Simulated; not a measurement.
# Sr7TbAg8As8, a composed functional +U: a self-consistent calculation at fixed positions

Program: an electronic-structure code (development build), plane waves with its own PAW datasets. The cell is a crystal's, with a point defect. It was generated, and needn't be a real material.

## Input

Lengths are in Å, energies in eV and positions fractional. Keys for the starting density, mixing and convergence are left out.

```yaml
crystal:
  lattice:
    - [6.887017, 4.106244, -0.127336]
    - [-4.535205, 8.115252, 0.032566]
    - [4.445852, -0.017169, 8.139993]
  atoms:
    - { symbol: Sr, position: [0.999139, 0.002255, 0.000723] }
    - { symbol: Tb, position: [0.996848, 0.491137, 0.000297], spin: 6.0 }
    - { symbol: Sr, position: [0.496926, 0.249265, 0.003878] }
    - { symbol: Sr, position: [0.498477, 0.752339, 0.005399] }
    - { symbol: Sr, position: [0.271326, 0.381957, 0.495476] }
    - { symbol: Sr, position: [0.255192, 0.868149, 0.499222] }
    - { symbol: Sr, position: [0.759055, 0.117464, 0.494724] }
    - { symbol: Sr, position: [0.750832, 0.621348, 0.488497] }
    - { symbol: Ag, position: [0.294253, 0.188425, 0.745397] }
    - { symbol: Ag, position: [0.287786, 0.685641, 0.752578] }
    - { symbol: Ag, position: [0.787692, 0.440284, 0.746864] }
    - { symbol: Ag, position: [0.794261, 0.940106, 0.750589] }
    - { symbol: Ag, position: [0.20078, 0.070032, 0.255814] }
    - { symbol: Ag, position: [0.211485, 0.557729, 0.252605] }
    - { symbol: Ag, position: [0.712703, 0.31574, 0.254521] }
    - { symbol: Ag, position: [0.7091, 0.811221, 0.25215] }
    - { symbol: As, position: [0.05072, 0.314756, 0.244162] }
    - { symbol: As, position: [0.04523, 0.808277, 0.243009] }
    - { symbol: As, position: [0.535633, 0.067496, 0.248862] }
    - { symbol: As, position: [0.55175, 0.558528, 0.24206] }
    - { symbol: As, position: [0.461091, 0.438469, 0.742836] }
    - { symbol: As, position: [0.458033, 0.937227, 0.757124] }
    - { symbol: As, position: [0.962338, 0.18701, 0.753353] }
    - { symbol: As, position: [0.961824, 0.686892, 0.753269] }
kpoints:
  mp_grid: { grid: [3, 2, 3], shift: [0.5, 0.5, 0.0] }
magnetization:
  spin_polarized: true
scf:
  occupations: { method: fermi_dirac }
hamiltonian:
  pseudopotentials: { kind: paw }
  xc: { exchange: r2scan, correlation: pbe }
  hubbard:
    projectors: all-electron-ortho-atomic
    sites: [{ species: Tb, l: f, u_eff: 4.55 }]
basis:
  ecutwfc: 500
```

## Result

- Free energy: -134599.5791 eV per cell, -5608.3158 eV per atom (its zero depends on the PAW datasets)
- Energy extrapolated to zero smearing: -134599.5094 eV per cell
- Valence electrons: 361
- k-points at the start of the run: 9
- Spin: collinear

Electrons near each atom are the smooth valence density's integral over a sphere (radii in Å: Sr 1.40, Tb 1.40, Ag 1.40, As 1.40). The spheres may overlap, only waves up to 11 Å⁻¹ are summed, and the values aren't ionic charges. The spin moments are the program's own, from other spheres that don't overlap.

| Atom | Electrons | Spin moment, μB |
|---|---|---|
| Sr 1 | 7.99 | 0.01 |
| Tb 2 | 16.50 | 6.36 |
| Sr 3 | 7.99 | 0.01 |
| Sr 4 | 7.99 | 0.01 |
| Sr 5 | 8.00 | 0.01 |
| Sr 6 | 7.98 | 0.01 |
| Sr 7 | 7.98 | 0.01 |
| Sr 8 | 7.99 | 0.02 |
| Ag 9 | 18.10 | 0.00 |
| Ag 10 | 18.13 | 0.00 |
| Ag 11 | 18.08 | 0.00 |
| Ag 12 | 18.10 | 0.00 |
| Ag 13 | 18.12 | 0.00 |
| Ag 14 | 18.12 | 0.01 |
| Ag 15 | 18.12 | 0.00 |
| Ag 16 | 18.10 | 0.01 |
| As 17 | 14.15 | -0.01 |
| As 18 | 14.09 | -0.01 |
| As 19 | 14.10 | 0.00 |
| As 20 | 14.14 | -0.01 |
| As 21 | 14.12 | -0.01 |
| As 22 | 14.10 | 0.00 |
| As 23 | 14.09 | -0.01 |
| As 24 | 14.10 | -0.01 |

Eigenvalues of the Hubbard occupation matrices (spin up; spin down):

- Tb 2 4f: 1.00 1.00 1.00 1.00 1.00 1.00 1.00; 0.00 0.00 0.00 0.00 0.00 0.01 1.00

Long-wave Fourier components of the smooth valence density, as its integral over the cell times exp(-iG·r), in electrons:

| h k l | d, Å | Re | Im |
|---|---|---|---|
| 0 1 0 | 8.960 | -11.1 | -2.02 |
| 0 0 1 | 8.208 | 9.02 | -1.72 |
| 1 0 0 | 7.294 | 8.57 | -0.66 |
| 1 0 1 | 7.110 | 10.8 | -0.02 |
| 0 1 -1 | 7.057 | -6.09 | -1.48 |
| 1 1 0 | 6.071 | -8.08 | -0.42 |
| 1 -1 1 | 5.858 | -9.77 | -0.47 |
| 0 1 1 | 5.383 | -8.52 | 2.11 |
| 1 1 1 | 5.320 | -11.0 | 0.32 |
| 1 -1 0 | 5.317 | -5.33 | -0.56 |
| 1 0 -1 | 4.589 | 8.86 | 0.52 |
| 1 1 -1 | 4.535 | -7.72 | -4.29 |
| 0 2 0 | 4.480 | 9.34 | 0.10 |
| 0 2 -1 | 4.462 | 5.93 | -0.33 |

This state isn't known to be the ground state. An open f shell has many self-consistent states, and a run often ends in a higher one.
